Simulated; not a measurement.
# La4Ge6, r2SCAN: a self-consistent calculation at fixed positions

Program: an electronic-structure code (development build), plane waves with its own PAW datasets. The cell is a known structure type with other elements put in, then strained and with its atoms displaced. It was generated, and needn't be a real material.

## Input

Lengths are in Å, energies in eV and positions fractional. Keys for the starting density, mixing and convergence are left out.

```yaml
crystal:
  lattice:
    - [7.254287, 0.000948, 0.0051]
    - [0.000948, 7.211522, 0.004579]
    - [0.002939, 0.002639, 4.164989]
  atoms:
    - { symbol: La, position: [0.201932, 0.689708, 0.526001] }
    - { symbol: La, position: [0.323025, 0.162084, 0.584664] }
    - { symbol: La, position: [0.820891, 0.358009, 0.515646] }
    - { symbol: La, position: [0.664911, 0.818956, 0.582707] }
    - { symbol: Ge, position: [0.992187, 0.988535, 0.983211] }
    - { symbol: Ge, position: [0.49475, 0.510977, 0.941682] }
    - { symbol: Ge, position: [0.310806, 0.87952, 0.000773] }
    - { symbol: Ge, position: [0.14055, 0.417451, 0.997044] }
    - { symbol: Ge, position: [0.664276, 0.142294, 0.9143] }
    - { symbol: Ge, position: [0.890725, 0.681397, 0.05601] }
kpoints:
  mp_grid: { grid: [3, 3, 4], shift: [0.5, 0.0, 0.0] }
magnetization:
  spin_polarized: false
scf:
  occupations: { method: fermi_dirac, width: 0.0464 }
  lower_state_search: "off"
hamiltonian:
  pseudopotentials: { kind: paw }
  xc: r2scan
basis:
  ecutwfc: 500
```

## Result

- Free energy: -50878.0490 eV per cell, -5087.8049 eV per atom (its zero depends on the PAW datasets)
- Energy extrapolated to zero smearing: -50878.0315 eV per cell
- Valence electrons: 128
- k-points at the start of the run: 19
- Spin: not polarised

Electrons near each atom are the smooth valence density's integral over a sphere (radii in Å: La 1.40, Ge 1.40). The spheres may overlap, only waves up to 11 Å⁻¹ are summed, and the values aren't ionic charges.

| Atom | Electrons |
|---|---|
| La 1 | 8.58 |
| La 2 | 8.41 |
| La 3 | 8.41 |
| La 4 | 8.45 |
| Ge 5 | 13.13 |
| Ge 6 | 12.95 |
| Ge 7 | 13.51 |
| Ge 8 | 13.19 |
| Ge 9 | 13.33 |
| Ge 10 | 13.33 |

Long-wave Fourier components of the smooth valence density, as its integral over the cell times exp(-iG·r), in electrons:

| h k l | d, Å | Re | Im |
|---|---|---|---|
| 1 0 0 | 7.254 | 4.76 | -3.34 |
| 0 1 0 | 7.212 | 0.38 | 7.90 |
| 1 1 0 | 5.115 | 4.73 | 7.28 |
| 1 -1 0 | 5.114 | -4.51 | -3.56 |
| 0 0 1 | 4.165 | 41.7 | 15.4 |
| 2 0 0 | 3.627 | -5.11 | 0.34 |
| 1 0 1 | 3.614 | 5.24 | -13.7 |
| 1 0 -1 | 3.610 | 8.69 | 7.01 |
| 0 1 1 | 3.609 | 8.56 | 8.35 |
| 0 2 0 | 3.606 | 7.15 | 2.18 |
| 0 1 -1 | 3.605 | -5.30 | 0.37 |
| 2 1 0 | 3.241 | -21.0 | 5.35 |
| 2 -1 0 | 3.240 | 7.57 | 1.40 |
| 1 1 1 | 3.233 | 7.45 | 14.9 |

This state isn't known to be the ground state.
